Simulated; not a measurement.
# SrBi2O6, PBE: a self-consistent calculation at fixed positions

Program: an electronic-structure code (development build), plane waves with its own PAW datasets. The cell is strained, with displaced atoms. It was generated, and needn't be a real material.

## Input

Lengths are in Å, energies in eV and positions fractional. Keys for the starting density, mixing and convergence are left out.

```yaml
crystal:
  lattice:
    - [2.776469, 4.839831, -0.004972]
    - [-2.840573, 4.876841, 0.025658]
    - [-0.029521, 0.011511, 5.449619]
  atoms:
    - { symbol: Sr, position: [0.987917, 0.986369, 0.001688] }
    - { symbol: Bi, position: [0.309332, 0.344813, 0.471112] }
    - { symbol: Bi, position: [0.683657, 0.650541, 0.507663] }
    - { symbol: O, position: [0.619038, 0.366442, 0.259767] }
    - { symbol: O, position: [0.026745, 0.629032, 0.244725] }
    - { symbol: O, position: [0.374172, 0.966013, 0.280309] }
    - { symbol: O, position: [0.025084, 0.390849, 0.728517] }
    - { symbol: O, position: [0.374688, 0.630932, 0.725382] }
    - { symbol: O, position: [0.646809, 0.96539, 0.694829] }
kpoints:
  mp_grid: { grid: [4, 4, 4], shift: [0.0, 0.0, 0.5] }
magnetization:
  spin_polarized: false
scf:
  occupations: { method: fermi_dirac }
  lower_state_search: "off"
hamiltonian:
  pseudopotentials: { kind: paw }
  xc: pbe
basis:
  ecutwfc: 420
```

## Result

- Free energy: -31738.0321 eV per cell, -3526.4480 eV per atom (its zero depends on the PAW datasets)
- Energy extrapolated to zero smearing: -31738.0309 eV per cell
- Valence electrons: 76
- k-points at the start of the run: 32
- Spin: not polarised

Electrons near each atom are the smooth valence density's integral over a sphere (radii in Å: Sr 1.40, Bi 1.40, O 0.95). The spheres may overlap, only waves up to 11 Å⁻¹ are summed, and the values aren't ionic charges.

| Atom | Electrons |
|---|---|
| Sr 1 | 8.03 |
| Bi 2 | 13.05 |
| Bi 3 | 13.10 |
| O 4 | 5.57 |
| O 5 | 5.66 |
| O 6 | 5.59 |
| O 7 | 5.65 |
| O 8 | 5.57 |
| O 9 | 5.65 |

Long-wave Fourier components of the smooth valence density, as its integral over the cell times exp(-iG·r), in electrons:

| h k l | d, Å | Re | Im |
|---|---|---|---|
| 0 0 1 | 5.449 | -20.5 | -1.96 |
| 0 1 0 | 4.890 | -10.4 | 3.29 |
| 1 1 0 | 4.858 | -8.90 | 1.74 |
| 1 0 0 | 4.835 | -5.86 | -1.14 |
| 0 1 1 | 3.661 | 12.4 | 0.18 |
| 1 1 1 | 3.634 | 18.3 | -0.25 |
| 1 0 -1 | 3.630 | 16.9 | -0.90 |
| 0 1 -1 | 3.619 | 16.8 | 0.16 |
| 1 1 -1 | 3.619 | 14.7 | 3.34 |
| 1 0 1 | 3.604 | 12.1 | 1.25 |
| 1 2 0 | 2.822 | 8.61 | -0.61 |
| 1 -1 0 | 2.808 | 6.52 | 2.23 |
| 2 1 0 | 2.790 | 4.86 | 3.78 |
| 0 0 2 | 2.725 | -5.64 | -1.54 |

This state isn't known to be the ground state.
